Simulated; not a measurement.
# Al2Fe4O8, PBE +U: a self-consistent calculation at fixed positions

Program: an electronic-structure code (development build), plane waves with its own PAW datasets. The cell is a known structure type with other elements put in, at an estimated volume. It was generated, and needn't be a real material.

## Input

Lengths are in Å, energies in eV and positions fractional. Keys for the starting density, mixing and convergence are left out.

```yaml
crystal:
  lattice:
    - [0.0, 4.25083624, 4.25083624]
    - [4.25083624, 0.0, 4.25083624]
    - [4.25083624, 4.25083624, 0.0]
  atoms:
    - { symbol: Al, position: [0.125, 0.125, 0.125] }
    - { symbol: Al, position: [0.875, 0.875, 0.875] }
    - { symbol: Fe, position: [0.5, 0.5, 0.5] }
    - { symbol: Fe, position: [0.0, 0.5, 0.5] }
    - { symbol: Fe, position: [0.5, 0.5, 0.0] }
    - { symbol: Fe, position: [0.5, 0.0, 0.5] }
    - { symbol: O, position: [0.2605, 0.2605, 0.2605] }
    - { symbol: O, position: [0.2815, 0.7395, 0.7395] }
    - { symbol: O, position: [0.2605, 0.2605, 0.7185] }
    - { symbol: O, position: [0.7395, 0.2815, 0.7395] }
    - { symbol: O, position: [0.7185, 0.2605, 0.2605] }
    - { symbol: O, position: [0.7395, 0.7395, 0.7395] }
    - { symbol: O, position: [0.2605, 0.7185, 0.2605] }
    - { symbol: O, position: [0.7395, 0.7395, 0.2815] }
kpoints:
  mp_grid: { grid: [4, 4, 4], shift: [0.0, 0.0, 0.0] }
magnetization:
  spin_polarized: true
scf:
  occupations: { method: fermi_dirac, width: 0.0212 }
hamiltonian:
  pseudopotentials: { kind: paw }
  xc: pbe
  hubbard:
    projectors: all-electron-ortho-atomic
    sites: [{ species: Fe, l: d, u_eff: 2.68 }]
basis:
  ecutwfc: 420
```

## Result

- Free energy: -23534.4227 eV per cell, -1681.0302 eV per atom (its zero depends on the PAW datasets)
- Energy extrapolated to zero smearing: -23534.4199 eV per cell
- Valence electrons: 118
- k-points at the start of the run: 36 (the crystal's symmetry wasn't imposed)
- Spin: collinear
- Total spin moment of the cell: about 0.0 μB

Electrons near each atom are the smooth valence density's integral over a sphere (radii in Å: Al 1.40, Fe 1.40, O 0.95). The spheres may overlap, only waves up to 11 Å⁻¹ are summed, and the values aren't ionic charges. The spin moments are the program's own, from other spheres that don't overlap.

| Atom | Electrons | Spin moment, μB |
|---|---|---|
| Al 1 | 2.40 | 0.00 |
| Al 2 | 2.40 | 0.00 |
| Fe 3 | 15.80 | -3.67 |
| Fe 4 | 15.80 | -3.67 |
| Fe 5 | 15.80 | 3.67 |
| Fe 6 | 15.80 | 3.66 |
| O 7 | 5.74 | 0.06 |
| O 8 | 5.74 | 0.06 |
| O 9 | 5.74 | -0.06 |
| O 10 | 5.74 | -0.06 |
| O 11 | 5.74 | 0.06 |
| O 12 | 5.74 | 0.06 |
| O 13 | 5.74 | -0.06 |
| O 14 | 5.74 | -0.06 |

Long-wave Fourier components of the smooth valence density, as its integral over the cell times exp(-iG·r), in electrons:

| h k l | d, Å | Re | Im |
|---|---|---|---|
| 0 0 1 | 4.908 | -29.6 | 0.00 |
| 0 1 0 | 4.908 | -29.6 | 0.00 |
| 1 0 0 | 4.908 | -29.6 | 0.00 |
| 1 1 1 | 4.908 | 29.6 | 0.00 |
| 0 1 -1 | 3.006 | 1.24 | 0.00 |
| 1 0 -1 | 3.006 | 1.36 | 0.00 |
| 1 1 2 | 3.006 | -1.36 | 0.00 |
| 1 2 1 | 3.006 | -1.36 | 0.00 |
| 1 -1 0 | 3.006 | 1.36 | 0.00 |
| 2 1 1 | 3.006 | -1.24 | 0.00 |
| 0 1 2 | 2.563 | -19.7 | 0.00 |
| 0 2 1 | 2.563 | -19.7 | 0.00 |
| 1 0 2 | 2.563 | -19.6 | 0.00 |
| 1 1 -1 | 2.563 | 19.6 | 0.00 |

This state isn't known to be the ground state.
